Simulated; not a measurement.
# Sn2Ti2O6, r2SCAN +U: a self-consistent calculation at fixed positions

Program: an electronic-structure code (development build), plane waves with its own PAW datasets. The cell is a known structure type with other elements put in, at an estimated volume. It was generated, and needn't be a real material.

## Input

Lengths are in Å, energies in eV and positions fractional. Keys for the starting density, mixing and convergence are left out.

```yaml
crystal:
  lattice:
    - [7.64365048, 0.0, 0.0]
    - [0.0, 3.82182524, 0.0]
    - [0.0, 0.0, 4.02954072]
  atoms:
    - { symbol: Sn, position: [0.0, 0.0, 0.0] }
    - { symbol: Sn, position: [0.5, 0.0, 0.0] }
    - { symbol: Ti, position: [0.25, 0.5, 0.5347] }
    - { symbol: Ti, position: [0.75, 0.5, 0.5347] }
    - { symbol: O, position: [0.25, 0.5, 0.102] }
    - { symbol: O, position: [0.75, 0.5, 0.102] }
    - { symbol: O, position: [0.25, 0.0, 0.605] }
    - { symbol: O, position: [0.75, 0.0, 0.605] }
    - { symbol: O, position: [0.0, 0.5, 0.605] }
    - { symbol: O, position: [0.5, 0.5, 0.605] }
kpoints:
  mp_grid: { grid: [3, 5, 5], shift: [0.0, 0.5, 0.5] }
magnetization:
  spin_polarized: true
scf:
  occupations: { method: fermi_dirac }
hamiltonian:
  pseudopotentials: { kind: paw }
  xc: r2scan
  hubbard:
    projectors: atomic
    sites: [{ species: Ti, l: d, u: 6.73, j: 0.64 }]
basis:
  ecutwfc: 500
```

## Result

- Free energy: -20492.0637 eV per cell, -2049.2064 eV per atom (its zero depends on the PAW datasets)
- Energy extrapolated to zero smearing: -20492.0637 eV per cell
- Valence electrons: 88
- k-points at the start of the run: 18
- Spin: collinear, with every site's spin moment under 0.01 μB

Electrons near each atom are the smooth valence density's integral over a sphere (radii in Å: Sn 1.40, Ti 1.40, O 0.95). The spheres may overlap, only waves up to 11 Å⁻¹ are summed, and the values aren't ionic charges.

| Atom | Electrons |
|---|---|
| Sn 1 | 11.98 |
| Sn 2 | 11.98 |
| Ti 3 | 12.29 |
| Ti 4 | 12.29 |
| O 5 | 5.79 |
| O 6 | 5.79 |
| O 7 | 5.80 |
| O 8 | 5.80 |
| O 9 | 5.80 |
| O 10 | 5.80 |

Long-wave Fourier components of the smooth valence density, as the integral over the cell of the density times exp(-iG·r), in electrons:

| h k l | d, Å | Re | Im |
|---|---|---|---|
| 0 0 1 | 4.029 | -5.08 | 10.0 |
| 0 1 0 | 3.822 | -7.61 | 0.00 |
| 2 0 0 | 3.822 | -7.61 | 0.00 |
| 0 1 1 | 2.773 | 21.3 | 2.18 |
| 0 1 -1 | 2.773 | 21.3 | -2.18 |
| 2 0 1 | 2.773 | 21.3 | 2.18 |
| 2 0 -1 | 2.773 | 21.3 | -2.18 |
| 2 1 0 | 2.702 | 19.4 | 0.00 |
| 2 -1 0 | 2.702 | 19.4 | 0.00 |
| 2 1 1 | 2.244 | 18.4 | -10.7 |
| 2 1 -1 | 2.244 | 18.4 | 10.7 |
| 2 -1 1 | 2.244 | 18.4 | -10.7 |
| 2 -1 -1 | 2.244 | 18.4 | 10.7 |
| 0 0 2 | 2.015 | 24.0 | -22.2 |

This state isn't known to be the ground state.
